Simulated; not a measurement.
# Mo2Se4, PBEsol with spin-orbit coupling: a self-consistent calculation at fixed positions

Program: an electronic-structure code (development build), plane waves with its own PAW datasets. The cell is a known structure type with other elements put in, at an estimated volume. It was generated, and needn't be a real material.

## Input

Lengths are in Å, energies in eV and positions fractional. Keys for the starting density, mixing and convergence are left out.

```yaml
crystal:
  lattice:
    - [3.319289, 0.0, 0.0]
    - [-1.659645, 2.874593, 0.0]
    - [0.0, 0.0, 12.91068]
  atoms:
    - { symbol: Mo, position: [0.33333, 0.66667, 0.25], spin: 2, spin_axis: [0.0, 0.0, 1.0] }
    - { symbol: Mo, position: [0.66666, 0.33333, 0.75], spin: 2, spin_axis: [0.0, 0.0, 1.0] }
    - { symbol: Se, position: [0.33333, 0.66667, 0.6275] }
    - { symbol: Se, position: [0.66666, 0.33333, 0.1275] }
    - { symbol: Se, position: [0.33333, 0.66667, 0.8725] }
    - { symbol: Se, position: [0.66667, 0.33334, 0.3725] }
kpoints:
  mp_grid: { grid: [6, 6, 2], shift: [0.0, 0.0, 0.0] }
magnetization:
  noncollinear: true
  spin_orbit: true
scf:
  occupations: { method: methfessel_paxton, width: 0.0175 }
hamiltonian:
  pseudopotentials: { kind: paw_fr }
  xc: pbesol
basis:
  ecutwfc: 420
```

## Result

- Free energy: -31498.8094 eV per cell, -5249.8016 eV per atom (its zero depends on the PAW datasets)
- Energy extrapolated to zero smearing: -31498.8094 eV per cell
- Valence electrons: 92
- k-points at the start of the run: 14
- Spin: spinor wavefunctions, with every site's spin moment under 0.01 μB

Electrons near each atom are the smooth valence density's integral over a sphere (radii in Å: Mo 1.40, Se 1.40). The spheres may overlap, only waves up to 11 Å⁻¹ are summed, and the values aren't ionic charges.

| Atom | Electrons |
|---|---|
| Mo 1 | 12.95 |
| Mo 2 | 12.95 |
| Se 3 | 15.24 |
| Se 4 | 15.24 |
| Se 5 | 15.24 |
| Se 6 | 15.24 |

Long-wave Fourier components of the smooth valence density, as its integral over the cell times exp(-iG·r), in electrons:

| h k l | d, Å | Re | Im |
|---|---|---|---|
| 0 0 2 | 6.455 | -26.0 | 0.00 |
| 0 0 4 | 3.228 | -28.7 | 0.00 |
| 1 0 0 | 2.875 | -28.6 | 0.00 |
| 1 -1 0 | 2.875 | -28.6 | 0.00 |
| 0 1 0 | 2.875 | -28.6 | 0.00 |
| 1 -1 1 | 2.806 | -13.5 | 0.00 |
| 1 -1 -1 | 2.806 | 13.5 | 0.00 |
| 0 1 1 | 2.806 | -13.5 | 0.00 |
| 0 1 -1 | 2.806 | 13.5 | 0.00 |
| 1 0 1 | 2.806 | 13.5 | 0.00 |
| 1 0 -1 | 2.806 | -13.5 | 0.00 |
| 1 0 2 | 2.626 | 7.18 | 0.00 |
| 1 0 -2 | 2.626 | 7.18 | 0.00 |
| 1 -1 2 | 2.626 | 7.18 | 0.00 |

This state isn't known to be the ground state.
